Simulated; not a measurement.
# O6Si2Cs4, a composed functional: a self-consistent calculation at fixed positions

Program: an electronic-structure code (development build), plane waves with its own PAW datasets. The cell is a known structure type with other elements put in, at an estimated volume. It was generated, and needn't be a real material.

## Input

Lengths are in Å, energies in eV and positions fractional. Keys for the starting density, mixing and convergence are left out.

```yaml
crystal:
  lattice:
    - [5.604249, 3.772974, 0.0]
    - [5.604249, -3.772974, 0.0]
    - [0.0, 0.0, -6.280473]
  atoms:
    - { symbol: O, position: [0.1195, 0.1195, 0.0] }
    - { symbol: O, position: [0.8805, 0.8805, 0.5] }
    - { symbol: O, position: [0.8805, 0.8805, 0.0] }
    - { symbol: O, position: [0.1195, 0.1195, 0.5] }
    - { symbol: Si, position: [0.0889, 0.9111, 0.75] }
    - { symbol: Si, position: [0.9111, 0.0889, 0.25] }
    - { symbol: Cs, position: [0.4773, 0.1915, 0.75] }
    - { symbol: Cs, position: [0.5227, 0.8085, 0.25] }
    - { symbol: Cs, position: [0.8085, 0.5227, 0.75] }
    - { symbol: Cs, position: [0.1915, 0.4773, 0.25] }
    - { symbol: O, position: [0.35, 0.65, 0.818] }
    - { symbol: O, position: [0.65, 0.35, 0.318] }
kpoints:
  mp_grid: { grid: [3, 3, 3], shift: [0.5, 0.5, 0.0] }
magnetization:
  spin_polarized: false
scf:
  occupations: { method: fermi_dirac }
  lower_state_search: "off"
hamiltonian:
  pseudopotentials: { kind: paw }
  xc: { exchange: { slater: 0.71, b88: 0.29 }, correlation: vwn5 }
total_charge: 2
basis:
  ecutwfc: 420
```

## Result

- Free energy: -26936.7988 eV per cell, -2244.7332 eV per atom (its zero depends on the PAW datasets)
- Energy extrapolated to zero smearing: -26936.5628 eV per cell
- Valence electrons: 78
- k-points at the start of the run: 8
- Spin: not polarised

Electrons near each atom are the smooth valence density's integral over a sphere (radii in Å: O 0.95, Si 1.40, Cs 1.40). The spheres may overlap, only waves up to 11 Å⁻¹ are summed, and the values aren't ionic charges.

| Atom | Electrons |
|---|---|
| O 1 | 5.40 |
| O 2 | 5.40 |
| O 3 | 5.40 |
| O 4 | 5.40 |
| Si 5 | 2.89 |
| Si 6 | 2.89 |
| Cs 7 | 6.65 |
| Cs 8 | 6.65 |
| Cs 9 | 6.65 |
| Cs 10 | 6.65 |
| O 11 | 5.36 |
| O 12 | 5.36 |

Long-wave Fourier components of the smooth valence density, as its integral over the cell times exp(-iG·r), in electrons:

| h k l | d, Å | Re | Im |
|---|---|---|---|
| 1 0 0 | 6.260 | 5.98 | 0.00 |
| 0 1 0 | 6.260 | 5.98 | 0.00 |
| 1 1 0 | 5.604 | 5.33 | 0.00 |
| 1 0 1 | 4.434 | 1.52 | -3.62 |
| 1 0 -1 | 4.434 | -1.52 | -3.62 |
| 0 1 1 | 4.434 | -1.52 | 3.62 |
| 0 1 -1 | 4.434 | 1.52 | 3.62 |
| 1 -1 0 | 3.773 | 14.3 | 0.00 |
| 2 1 0 | 3.348 | -6.55 | 0.00 |
| 1 2 0 | 3.348 | -6.55 | 0.00 |
| 1 -1 1 | 3.234 | 7.17 | 3.66 |
| 1 -1 -1 | 3.234 | -7.17 | 3.66 |
| 0 0 2 | 3.140 | -2.53 | 6.88 |
| 2 0 0 | 3.130 | 0.61 | 0.00 |

This state isn't known to be the ground state.
